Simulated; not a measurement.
# Yb4Au8Si4, PBE: a self-consistent calculation at fixed positions

Program: an electronic-structure code (development build), plane waves with its own PAW datasets. The cell is a known structure type with other elements put in, at an estimated volume. It was generated, and needn't be a real material.

## Input

Lengths are in Å, energies in eV and positions fractional. Keys for the starting density, mixing and convergence are left out.

```yaml
crystal:
  lattice:
    - [7.421449, 0.0, 0.0]
    - [0.0, 7.169156, 0.0]
    - [0.0, 0.0, 5.625515]
  atoms:
    - { symbol: Yb, position: [0.02662, 0.25, 0.6399], spin: 1.0 }
    - { symbol: Yb, position: [0.47338, 0.75, 0.1399], spin: 1.0 }
    - { symbol: Yb, position: [0.52662, 0.25, 0.8601], spin: 1.0 }
    - { symbol: Yb, position: [0.97338, 0.75, 0.3601], spin: 1.0 }
    - { symbol: Au, position: [0.17897, 0.05161, 0.0937] }
    - { symbol: Au, position: [0.32103, 0.94839, 0.5937] }
    - { symbol: Au, position: [0.67897, 0.44839, 0.4063] }
    - { symbol: Au, position: [0.82103, 0.55161, 0.9063] }
    - { symbol: Au, position: [0.82103, 0.94839, 0.9063] }
    - { symbol: Au, position: [0.67897, 0.05161, 0.4063] }
    - { symbol: Au, position: [0.32103, 0.55161, 0.5937] }
    - { symbol: Au, position: [0.17897, 0.44839, 0.0937] }
    - { symbol: Si, position: [0.3779, 0.25, 0.3594] }
    - { symbol: Si, position: [0.1221, 0.75, 0.8594] }
    - { symbol: Si, position: [0.8779, 0.25, 0.1406] }
    - { symbol: Si, position: [0.6221, 0.75, 0.6406] }
kpoints:
  mp_grid: { grid: [3, 3, 3], shift: [0.5, 0.5, 0.0] }
magnetization:
  spin_polarized: true
scf:
  occupations: { method: fermi_dirac }
hamiltonian:
  pseudopotentials: { kind: paw }
  xc: pbe
basis:
  ecutwfc: 420
```

## Result

- Free energy: -162926.8976 eV per cell, -10182.9311 eV per atom (its zero depends on the PAW datasets)
- Energy extrapolated to zero smearing: -162926.6453 eV per cell
- Valence electrons: 264
- k-points at the start of the run: 8
- Spin: collinear, with every site's spin moment under 0.01 μB

Electrons near each atom are the smooth valence density's integral over a sphere (radii in Å: Yb 1.40, Au 1.40, Si 1.40). The spheres may overlap, only waves up to 11 Å⁻¹ are summed, and the values aren't ionic charges.

| Atom | Electrons |
|---|---|
| Yb 1 | 22.08 |
| Yb 2 | 22.08 |
| Yb 3 | 22.08 |
| Yb 4 | 22.08 |
| Au 5 | 18.01 |
| Au 6 | 18.01 |
| Au 7 | 18.01 |
| Au 8 | 18.01 |
| Au 9 | 18.01 |
| Au 10 | 18.01 |
| Au 11 | 18.01 |
| Au 12 | 18.01 |
| Si 13 | 3.57 |
| Si 14 | 3.57 |
| Si 15 | 3.57 |
| Si 16 | 3.57 |

Long-wave Fourier components of the smooth valence density, as its integral over the cell times exp(-iG·r), in electrons:

| h k l | d, Å | Re | Im |
|---|---|---|---|
| 1 0 1 | 4.483 | -2.21 | 0.00 |
| 1 0 -1 | 4.483 | -2.21 | 0.00 |
| 0 1 1 | 4.426 | 32.5 | 0.00 |
| 0 1 -1 | 4.426 | -32.5 | 0.00 |
| 1 1 1 | 3.801 | -15.5 | 0.00 |
| 1 1 -1 | 3.801 | -15.5 | 0.00 |
| 1 -1 1 | 3.801 | 15.5 | 0.00 |
| 1 -1 -1 | 3.801 | 15.5 | 0.00 |
| 2 0 0 | 3.711 | 0.59 | 0.00 |
| 0 2 0 | 3.585 | 6.76 | 0.00 |
| 2 1 0 | 3.296 | -42.3 | 0.00 |
| 2 -1 0 | 3.296 | 42.3 | 0.00 |
| 2 0 1 | 3.098 | -21.1 | 0.00 |
| 2 0 -1 | 3.098 | 21.1 | 0.00 |

This state isn't known to be the ground state.
